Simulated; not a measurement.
# Cr2K2P4S14, PBE: a self-consistent calculation at fixed positions

Program: an electronic-structure code (development build), plane waves with its own PAW datasets. The cell is strained, with displaced atoms. It was generated, and needn't be a real material.

## Input

Lengths are in Å, energies in eV and positions fractional. Keys for the starting density, mixing and convergence are left out.

```yaml
crystal:
  lattice:
    - [4.188336, 5.136891, 0.030971]
    - [3.799037, -4.791059, 0.136374]
    - [1.397022, 0.208446, -12.809993]
  atoms:
    - { symbol: Cr, position: [0.513832, 0.505053, 0.000818] }
    - { symbol: Cr, position: [0.49534, 0.502183, 0.498325] }
    - { symbol: K, position: [0.096895, 0.904575, 0.249188] }
    - { symbol: K, position: [0.080578, 0.900553, 0.759623] }
    - { symbol: P, position: [0.045348, 0.361441, 0.454736] }
    - { symbol: P, position: [0.037703, 0.355645, 0.953218] }
    - { symbol: P, position: [0.638161, 0.954124, 0.047296] }
    - { symbol: P, position: [0.640734, 0.948284, 0.533915] }
    - { symbol: S, position: [0.841343, 0.486357, 0.383101] }
    - { symbol: S, position: [0.811416, 0.461057, 0.882931] }
    - { symbol: S, position: [0.530603, 0.178045, 0.118418] }
    - { symbol: S, position: [0.524962, 0.200169, 0.617708] }
    - { symbol: S, position: [0.514712, 0.856294, 0.415103] }
    - { symbol: S, position: [0.501555, 0.864749, 0.905933] }
    - { symbol: S, position: [0.138325, 0.483183, 0.086773] }
    - { symbol: S, position: [0.145038, 0.484441, 0.591641] }
    - { symbol: S, position: [0.32188, 0.36693, 0.358528] }
    - { symbol: S, position: [0.321975, 0.355614, 0.857954] }
    - { symbol: S, position: [0.636535, 0.686147, 0.145371] }
    - { symbol: S, position: [0.61405, 0.683257, 0.63888] }
    - { symbol: S, position: [0.973668, 0.034681, 0.995961] }
    - { symbol: S, position: [0.97452, 0.021493, 0.498772] }
kpoints:
  mp_grid: { grid: [3, 3, 2], shift: [0.5, 0.5, 0.5] }
magnetization:
  spin_polarized: false
scf:
  occupations: { method: cold, width: 0.0266 }
  lower_state_search: "off"
hamiltonian:
  pseudopotentials: { kind: paw }
  xc: pbe
basis:
  ecutwfc: 420
```

## Result

- Free energy: -25489.4197 eV per cell, -1158.6100 eV per atom (its zero depends on the PAW datasets)
- Energy extrapolated to zero smearing: -25489.4190 eV per cell
- Valence electrons: 150
- k-points at the start of the run: 9
- Spin: not polarised

Electrons near each atom are the smooth valence density's integral over a sphere (radii in Å: Cr 1.40, K 1.40, P 1.39, S 1.32). The spheres may overlap, only waves up to 11 Å⁻¹ are summed, and the values aren't ionic charges.

| Atom | Electrons |
|---|---|
| Cr 1 | 13.34 |
| Cr 2 | 13.57 |
| K 3 | 7.81 |
| K 4 | 7.81 |
| P 5 | 5.61 |
| P 6 | 5.69 |
| P 7 | 5.59 |
| P 8 | 5.74 |
| S 9 | 5.49 |
| S 10 | 5.46 |
| S 11 | 5.60 |
| S 12 | 5.34 |
| S 13 | 5.70 |
| S 14 | 5.31 |
| S 15 | 5.44 |
| S 16 | 5.42 |
| S 17 | 5.42 |
| S 18 | 5.33 |
| S 19 | 5.49 |
| S 20 | 5.50 |
| S 21 | 5.62 |
| S 22 | 5.52 |

Long-wave Fourier components of the smooth valence density, as its integral over the cell times exp(-iG·r), in electrons:

| h k l | d, Å | Re | Im |
|---|---|---|---|
| 0 0 1 | 12.834 | 0.17 | -0.15 |
| 1 0 0 | 6.450 | -20.3 | -0.39 |
| 0 0 2 | 6.417 | 39.7 | 1.73 |
| 1 0 1 | 5.971 | 0.86 | 1.39 |
| 0 1 0 | 5.966 | -20.2 | 1.18 |
| 1 0 -1 | 5.575 | 0.48 | 1.80 |
| 0 1 1 | 5.517 | 2.06 | -1.07 |
| 0 1 -1 | 5.309 | 0.40 | -0.83 |
| 1 -1 0 | 4.950 | 28.6 | 7.40 |
| 1 0 2 | 4.757 | -19.7 | 18.5 |
| 1 -1 1 | 4.656 | -0.89 | -1.54 |
| 1 -1 -1 | 4.582 | -0.96 | -2.44 |
| 0 1 2 | 4.483 | -19.9 | -14.4 |
| 1 0 -2 | 4.367 | -28.0 | 2.29 |

This state isn't known to be the ground state.
